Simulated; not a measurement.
# Pt3Se4Rb2, a composed functional: a self-consistent calculation at fixed positions

Program: an electronic-structure code (development build), plane waves with its own PAW datasets. The cell is a known structure type with other elements put in, at an estimated volume. It was generated, and needn't be a real material.

## Input

Lengths are in Å, energies in eV and positions fractional. Keys for the starting density, mixing and convergence are left out.

```yaml
crystal:
  lattice:
    - [-5.626396, 0.0, 3.310559]
    - [5.626396, 0.0, 3.310559]
    - [0.0, 7.045947, 3.310559]
  atoms:
    - { symbol: Pt, position: [0.0, 0.0, 0.0] }
    - { symbol: Se, position: [0.719, 0.049, 0.232] }
    - { symbol: Se, position: [0.281, 0.951, 0.768] }
    - { symbol: Se, position: [0.951, 0.281, 0.768] }
    - { symbol: Se, position: [0.049, 0.719, 0.232] }
    - { symbol: Pt, position: [0.0, 0.5, 0.0] }
    - { symbol: Pt, position: [0.5, 0.0, 0.0] }
    - { symbol: Rb, position: [0.658, 0.658, 0.684] }
    - { symbol: Rb, position: [0.342, 0.342, 0.316] }
kpoints:
  mp_grid: { grid: [2, 2, 2], shift: [0, 0, 0] }
magnetization:
  spin_polarized: false
scf:
  occupations: { method: fermi_dirac }
hamiltonian:
  pseudopotentials: { kind: paw }
  xc:
    exchange: pbe
    correlation: pbe
    exx: { coeff: 0.303, omega: 0.264 }
basis:
  ecutwfc: 420
```

## Result

The hybrid ran on the mesh above. Its free energy and density were then corrected to a 4×4×3 mesh, by adding the change that a PBE run showed between the two meshes.

- Free energy: -66008.4348 eV per cell, -7334.2705 eV per atom (its zero depends on the PAW datasets)
- Valence electrons: 136
- k-points at the start of the run: 5
- Spin: not polarised

Electrons near each atom are the smooth valence density's integral over a sphere (radii in Å: Pt 1.40, Se 1.40, Rb 1.40). The spheres may overlap, only waves up to 11 Å⁻¹ are summed, and the values aren't ionic charges.

| Atom | Electrons |
|---|---|
| Pt 1 | 17.12 |
| Se 2 | 15.15 |
| Se 3 | 15.15 |
| Se 4 | 15.15 |
| Se 5 | 15.15 |
| Pt 6 | 17.01 |
| Pt 7 | 17.01 |
| Rb 8 | 7.46 |
| Rb 9 | 7.46 |

Long-wave Fourier components of the smooth valence density, as its integral over the cell times exp(-iG·r), in electrons:

| h k l | d, Å | Re | Im |
|---|---|---|---|
| 0 0 1 | 7.046 | 49.7 | 0.00 |
| 1 -1 0 | 5.626 | -29.1 | 0.00 |
| 0 1 0 | 5.289 | 29.0 | 0.00 |
| 0 1 1 | 5.289 | 29.0 | 0.00 |
| 1 0 0 | 5.289 | 29.0 | 0.00 |
| 1 0 1 | 5.289 | 29.0 | 0.00 |
| 1 -1 1 | 4.397 | -21.5 | 0.00 |
| 1 -1 -1 | 4.397 | -21.5 | 0.00 |
| 0 1 2 | 3.627 | 8.36 | 0.00 |
| 0 1 -1 | 3.627 | 8.36 | 0.00 |
| 1 0 2 | 3.627 | 8.36 | 0.00 |
| 1 0 -1 | 3.627 | 8.36 | 0.00 |
| 0 0 2 | 3.523 | -16.1 | 0.00 |
| 1 1 1 | 3.311 | 43.5 | 0.00 |

This state isn't known to be the ground state.
